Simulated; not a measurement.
# Li2O2Br2, r2SCAN: a self-consistent calculation at fixed positions

Program: an electronic-structure code (development build), plane waves with its own PAW datasets. The cell is a known structure type with other elements put in, at an estimated volume. It was generated, and needn't be a real material.

## Input

Lengths are in Å, energies in eV and positions fractional. Keys for the starting density, mixing and convergence are left out.

```yaml
crystal:
  lattice:
    - [3.772531, 0.0, 0.0]
    - [0.0, 3.473677, 0.0]
    - [0.0, 0.0, 8.496414]
  atoms:
    - { symbol: Li, position: [0.25, 0.75, 0.1108] }
    - { symbol: Li, position: [0.75, 0.25, 0.8892] }
    - { symbol: O, position: [0.25, 0.25, 0.945] }
    - { symbol: O, position: [0.75, 0.75, 0.055] }
    - { symbol: Br, position: [0.25, 0.25, 0.328] }
    - { symbol: Br, position: [0.75, 0.75, 0.672] }
kpoints:
  mp_grid: { grid: [5, 5, 2], shift: [0.5, 0.5, 0.0] }
magnetization:
  spin_polarized: false
scf:
  occupations: { method: fermi_dirac }
  lower_state_search: "off"
hamiltonian:
  pseudopotentials: { kind: paw }
  xc: r2scan
basis:
  ecutwfc: 500
```

## Result

- Free energy: -7129.0238 eV per cell, -1188.1706 eV per atom (its zero depends on the PAW datasets)
- Energy extrapolated to zero smearing: -7128.8184 eV per cell
- Valence electrons: 32
- k-points at the start of the run: 18
- Spin: not polarised

Electrons near each atom are the smooth valence density's integral over a sphere (radii in Å: Li 1.40, O 0.95, Br 1.40). The spheres may overlap, only waves up to 11 Å⁻¹ are summed, and the values aren't ionic charges.

| Atom | Electrons |
|---|---|
| Li 1 | 3.34 |
| Li 2 | 3.34 |
| O 3 | 5.32 |
| O 4 | 5.32 |
| Br 5 | 5.84 |
| Br 6 | 5.84 |

Long-wave Fourier components of the smooth valence density, as its integral over the cell times exp(-iG·r), in electrons:

| h k l | d, Å | Re | Im |
|---|---|---|---|
| 0 0 1 | 8.496 | 9.23 | 0.00 |
| 0 0 2 | 4.248 | 3.83 | 0.00 |
| 1 0 1 | 3.448 | -5.47 | 0.00 |
| 1 0 -1 | 3.448 | 5.47 | 0.00 |
| 0 1 1 | 3.215 | -0.03 | 0.00 |
| 0 1 -1 | 3.215 | 0.03 | 0.00 |
| 0 0 3 | 2.832 | 7.38 | 0.00 |
| 1 0 2 | 2.821 | 5.85 | 0.00 |
| 1 0 -2 | 2.821 | -5.85 | 0.00 |
| 0 1 2 | 2.689 | 12.3 | 0.00 |
| 0 1 -2 | 2.689 | -12.3 | 0.00 |
| 1 1 0 | 2.555 | -8.24 | 0.00 |
| 1 -1 0 | 2.555 | 8.24 | 0.00 |
| 1 1 1 | 2.447 | -2.78 | 0.00 |

This state isn't known to be the ground state.
